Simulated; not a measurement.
# Sn5Ni5Cu10, PBE: a self-consistent calculation at fixed positions

Program: an electronic-structure code (development build), plane waves with its own PAW datasets. The cell is a slab in vacuum. It was generated, and needn't be a real material.

## Input

Lengths are in Å, energies in eV and positions fractional. Keys for the starting density, mixing and convergence are left out.

```yaml
crystal:
  lattice:
    - [4.291831, 0.0, 0.0]
    - [-2.060227, -3.521624, 0.0]
    - [0.0, 0.0, 26.214679]
  atoms:
    - { symbol: Sn, position: [0.162581, 0.776089, 0.083675] }
    - { symbol: Sn, position: [0.563942, 0.513219, 0.211064] }
    - { symbol: Sn, position: [0.884981, 0.169994, 0.345758] }
    - { symbol: Sn, position: [0.153033, 0.844026, 0.470401] }
    - { symbol: Sn, position: [0.520458, 0.524761, 0.600797] }
    - { symbol: Ni, position: [0.548325, 0.447641, 0.014275] }
    - { symbol: Ni, position: [0.864475, 0.103459, 0.145719] }
    - { symbol: Ni, position: [0.191101, 0.825295, 0.277397] }
    - { symbol: Ni, position: [0.527158, 0.525352, 0.407023] }
    - { symbol: Ni, position: [0.822048, 0.15854, 0.540238] }
    - { symbol: Cu, position: [0.58655, 0.503078, 0.110911] }
    - { symbol: Cu, position: [0.870767, 0.158758, 0.243531] }
    - { symbol: Cu, position: [0.132491, 0.847974, 0.372418] }
    - { symbol: Cu, position: [0.550676, 0.570612, 0.506858] }
    - { symbol: Cu, position: [0.888904, 0.235854, 0.636617] }
    - { symbol: Cu, position: [0.899867, 0.142085, 0.049416] }
    - { symbol: Cu, position: [0.196107, 0.84453, 0.181785] }
    - { symbol: Cu, position: [0.520346, 0.472134, 0.308554] }
    - { symbol: Cu, position: [0.876003, 0.203847, 0.43607] }
    - { symbol: Cu, position: [0.216153, 0.890367, 0.573779] }
kpoints:
  mp_grid: { grid: [5, 5, 1], shift: [0.0, 0.5, 0.0] }
magnetization:
  spin_polarized: false
scf:
  occupations: { method: fermi_dirac }
  lower_state_search: "off"
hamiltonian:
  pseudopotentials: { kind: paw }
  xc: pbe
basis:
  ecutwfc: 420
```

## Result

- Free energy: -125564.1957 eV per cell, -6278.2098 eV per atom (its zero depends on the PAW datasets)
- Energy extrapolated to zero smearing: -125564.0400 eV per cell
- Valence electrons: 350
- k-points at the start of the run: 13
- Spin: not polarised

Electrons near each atom are the smooth valence density's integral over a sphere (radii in Å: Sn 1.40, Ni 1.38, Cu 1.40). The spheres may overlap, only waves up to 11 Å⁻¹ are summed, and the values aren't ionic charges.

| Atom | Electrons |
|---|---|
| Sn 1 | 12.62 |
| Sn 2 | 12.68 |
| Sn 3 | 12.79 |
| Sn 4 | 12.58 |
| Sn 5 | 12.65 |
| Ni 6 | 17.26 |
| Ni 7 | 17.84 |
| Ni 8 | 17.80 |
| Ni 9 | 17.83 |
| Ni 10 | 17.80 |
| Cu 11 | 19.05 |
| Cu 12 | 18.89 |
| Cu 13 | 19.15 |
| Cu 14 | 18.98 |
| Cu 15 | 18.43 |
| Cu 16 | 18.78 |
| Cu 17 | 18.95 |
| Cu 18 | 18.88 |
| Cu 19 | 19.05 |
| Cu 20 | 18.86 |

Long-wave Fourier components of the smooth valence density, as its integral over the cell times exp(-iG·r), in electrons:

| h k l | d, Å | Re | Im |
|---|---|---|---|
| 0 0 1 | 26.215 | -68.3 | -134 |
| 0 0 2 | 13.107 | 38.4 | -55.3 |
| 0 0 3 | 8.738 | -3.74 | -0.47 |
| 0 0 4 | 6.554 | -15.2 | -36.4 |
| 0 0 5 | 5.243 | 20.8 | -13.5 |
| 0 0 6 | 4.369 | -12.0 | -5.58 |
| 0 0 7 | 3.745 | 9.75 | -6.02 |
| 1 0 0 | 3.704 | 14.3 | 28.1 |
| 1 0 1 | 3.668 | -7.06 | -2.52 |
| 1 0 -1 | 3.668 | -5.30 | 11.2 |
| 1 -1 0 | 3.625 | 21.0 | 4.17 |
| 1 -1 1 | 3.591 | -3.68 | -20.9 |
| 1 -1 -1 | 3.591 | 23.0 | 7.51 |
| 1 0 2 | 3.565 | 3.28 | 10.4 |

This state isn't known to be the ground state.
